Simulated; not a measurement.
# Cu2Cr2S4, r2SCAN +U: a self-consistent calculation at fixed positions

Program: an electronic-structure code (development build), plane waves with its own PAW datasets. The cell matches entry 9012112 of the Crystallography Open Database, at 0.999 times its volume per atom.

## Input

Lengths are in Å, energies in eV and positions fractional. Keys for the starting density, mixing and convergence are left out.

```yaml
crystal:
  lattice:
    - [3.47102693, 2.00399632, 12.40432361]
    - [-1.73551346, 1.00199816, 6.2021618]
    - [0.0, -2.00399632, 6.2021618]
  atoms:
    - { symbol: Cu, position: [0.07375, 0.1475, 0.1475] }
    - { symbol: Cu, position: [0.57375, 0.1475, 0.1475] }
    - { symbol: Cr, position: [0.0, 0.0, 0.0] }
    - { symbol: Cr, position: [0.5, 0.0, 0.0] }
    - { symbol: S, position: [0.13305, 0.2661, 0.2661] }
    - { symbol: S, position: [0.63305, 0.2661, 0.2661] }
    - { symbol: S, position: [0.37085, 0.7417, 0.7417] }
    - { symbol: S, position: [0.87085, 0.7417, 0.7417] }
kpoints:
  mp_grid: { grid: [3, 6, 6], shift: [0.0, 0.5, 0.5] }
magnetization:
  spin_polarized: true
scf:
  occupations: { method: fermi_dirac }
hamiltonian:
  pseudopotentials: { kind: paw }
  xc: r2scan
  hubbard:
    projectors: all-electron-ortho-atomic
    sites:
      - { species: Cr, l: d, u_eff: 2.78 }
      - { species: Cu, l: d, u_eff: 1.44 }
basis:
  ecutwfc: 500
```

## Result

- Free energy: -23653.7314 eV per cell, -2956.7164 eV per atom (its zero depends on the PAW datasets)
- Energy extrapolated to zero smearing: -23653.7294 eV per cell
- Valence electrons: 90
- k-points at the start of the run: 33
- Spin: collinear
- Total spin moment of the cell: about 6.0 μB

Electrons near each atom are the smooth valence density's integral over a sphere (radii in Å: Cu 1.40, Cr 1.40, S 1.32). The spheres may overlap, only waves up to 11 Å⁻¹ are summed, and the values aren't ionic charges. The spin moments are the program's own, from other spheres that don't overlap.

| Atom | Electrons | Spin moment, μB |
|---|---|---|
| Cu 1 | 18.62 | -0.04 |
| Cu 2 | 18.62 | -0.04 |
| Cr 3 | 13.43 | 2.91 |
| Cr 4 | 13.43 | 2.91 |
| S 5 | 5.58 | -0.13 |
| S 6 | 5.58 | -0.13 |
| S 7 | 5.60 | -0.08 |
| S 8 | 5.60 | -0.08 |

Long-wave Fourier components of the smooth valence density, as its integral over the cell times exp(-iG·r), in electrons:

| h k l | d, Å | Re | Im |
|---|---|---|---|
| 2 1 1 | 6.202 | -3.65 | -12.8 |
| 4 2 2 | 3.101 | 31.4 | 21.1 |
| 2 0 0 | 2.967 | 35.2 | -23.2 |
| 0 0 1 | 2.967 | 35.2 | -23.2 |
| 0 1 0 | 2.967 | 35.2 | -23.2 |
| 0 1 1 | 2.860 | 0.53 | -26.9 |
| 2 0 1 | 2.860 | 0.53 | -26.9 |
| 2 1 0 | 2.860 | 0.53 | -26.9 |
| 4 1 1 | 2.525 | 0.83 | 13.7 |
| 2 1 2 | 2.525 | 0.83 | 13.7 |
| 2 2 1 | 2.525 | 0.83 | 13.7 |
| 2 2 2 | 2.338 | 11.1 | 25.8 |
| 4 1 2 | 2.338 | 11.1 | 25.8 |
| 4 2 1 | 2.338 | 11.1 | 25.8 |

This state isn't known to be the ground state.
